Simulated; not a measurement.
# Cd2Ag4, a composed functional: a self-consistent calculation at fixed positions

Program: an electronic-structure code (development build), plane waves with its own PAW datasets. The cell is a known structure type with other elements put in, then strained and with its atoms displaced. It was generated, and needn't be a real material.

## Input

Lengths are in Å, energies in eV and positions fractional. Keys for the starting density, mixing and convergence are left out.

```yaml
crystal:
  lattice:
    - [0.00735, 4.000906, 4.057547]
    - [4.051056, -0.048826, 4.113724]
    - [4.0194, 4.025426, -0.01717]
  atoms:
    - { symbol: Cd, position: [0.354, 0.388011, 0.38618] }
    - { symbol: Cd, position: [0.646052, 0.62171, 0.643136] }
    - { symbol: Ag, position: [0.954648, 0.056422, 0.962927] }
    - { symbol: Ag, position: [0.491961, 0.973298, 0.008183] }
    - { symbol: Ag, position: [0.960888, 0.995759, 0.501216] }
    - { symbol: Ag, position: [0.020676, 0.519677, 0.001095] }
kpoints:
  mp_grid: { grid: [2, 2, 2], shift: [0, 0, 0] }
magnetization:
  spin_polarized: false
scf:
  occupations: { method: cold, width: 0.0271 }
hamiltonian:
  pseudopotentials: { kind: paw }
  xc: { preset: r2scan0, exx: 0.173 }
basis:
  ecutwfc: 500
```

## Result

The hybrid ran on the mesh above. Its free energy and density were then corrected to a 4×4×4 mesh, by adding the change that an r2SCAN run showed between the two meshes.

- Free energy: -46949.3291 eV per cell, -7824.8882 eV per atom (its zero depends on the PAW datasets)
- Valence electrons: 116
- k-points at the start of the run: 8
- Spin: not polarised

Electrons near each atom are the smooth valence density's integral over a sphere (radii in Å: Cd 1.40, Ag 1.40). The spheres may overlap, only waves up to 11 Å⁻¹ are summed, and the values aren't ionic charges.

| Atom | Electrons |
|---|---|
| Cd 1 | 18.55 |
| Cd 2 | 18.56 |
| Ag 3 | 18.05 |
| Ag 4 | 18.04 |
| Ag 5 | 18.04 |
| Ag 6 | 18.02 |

Long-wave Fourier components of the smooth valence density, as its integral over the cell times exp(-iG·r), in electrons:

| h k l | d, Å | Re | Im |
|---|---|---|---|
| 0 1 0 | 4.734 | 5.98 | 0.28 |
| 0 0 1 | 4.685 | 8.40 | 4.99 |
| 1 1 1 | 4.659 | -5.02 | -3.29 |
| 1 0 0 | 4.648 | 10.3 | 5.47 |
| 1 1 0 | 4.094 | -2.32 | 3.62 |
| 1 0 1 | 4.037 | -6.53 | 2.31 |
| 0 1 1 | 4.031 | 0.83 | 1.49 |
| 0 1 -1 | 2.901 | 23.9 | -1.54 |
| 1 2 1 | 2.886 | -25.8 | -10.5 |
| 1 -1 0 | 2.861 | 22.9 | 12.2 |
| 1 0 -1 | 2.859 | 26.1 | -2.78 |
| 2 1 1 | 2.849 | -24.1 | 9.68 |
| 1 1 2 | 2.844 | -26.0 | 15.1 |
| 1 2 0 | 2.482 | 37.0 | -10.3 |

This state isn't known to be the ground state.
